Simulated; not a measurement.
# LaI, r2SCAN: a self-consistent calculation at fixed positions

Program: an electronic-structure code (development build), plane waves with its own PAW datasets. The cell is a known structure type with other elements put in, at an estimated volume. It was generated, and needn't be a real material.

## Input

Lengths are in Å, energies in eV and positions fractional. Keys for the starting density, mixing and convergence are left out.

```yaml
crystal:
  lattice:
    - [0.0, 3.304776, 3.304776]
    - [3.304776, 0.0, 3.304776]
    - [3.304776, 3.304776, 0.0]
  atoms:
    - { symbol: La, position: [0.0, 0.0, 0.0] }
    - { symbol: I, position: [0.5, 0.5, 0.5] }
kpoints:
  mp_grid: { grid: [5, 5, 5], shift: [0.0, 0.0, 0.0] }
magnetization:
  spin_polarized: false
scf:
  occupations: { method: fermi_dirac, width: 0.0508 }
  lower_state_search: "off"
hamiltonian:
  pseudopotentials: { kind: paw }
  xc: r2scan
basis:
  ecutwfc: 500
```

## Result

- Free energy: -13794.8239 eV per cell, -6897.4119 eV per atom (its zero depends on the PAW datasets)
- Energy extrapolated to zero smearing: -13794.8115 eV per cell
- Valence electrons: 28
- k-points at the start of the run: 10
- Spin: not polarised

Electrons near each atom are the smooth valence density's integral over a sphere (radii in Å: La 1.40, I 1.40). The spheres may overlap, only waves up to 11 Å⁻¹ are summed, and the values aren't ionic charges.

| Atom | Electrons |
|---|---|
| La 1 | 8.24 |
| I 2 | 15.17 |

Long-wave Fourier components of the smooth valence density, as its integral over the cell times exp(-iG·r), in electrons:

| h k l | d, Å | Re | Im |
|---|---|---|---|
| 0 0 1 | 3.816 | -6.45 | 0.00 |
| 0 1 0 | 3.816 | -6.45 | 0.00 |
| 1 0 0 | 3.816 | -6.45 | 0.00 |
| 1 1 1 | 3.816 | -6.45 | 0.00 |
| 0 1 1 | 3.305 | 15.5 | 0.00 |
| 1 0 1 | 3.305 | 15.5 | 0.00 |
| 1 1 0 | 3.305 | 15.5 | 0.00 |
| 0 1 -1 | 2.337 | 10.2 | 0.00 |
| 1 0 -1 | 2.337 | 10.2 | 0.00 |
| 1 1 2 | 2.337 | 10.2 | 0.00 |
| 1 2 1 | 2.337 | 10.2 | 0.00 |
| 1 -1 0 | 2.337 | 10.2 | 0.00 |
| 2 1 1 | 2.337 | 10.2 | 0.00 |
| 0 1 2 | 1.993 | -5.00 | 0.00 |

This state isn't known to be the ground state.
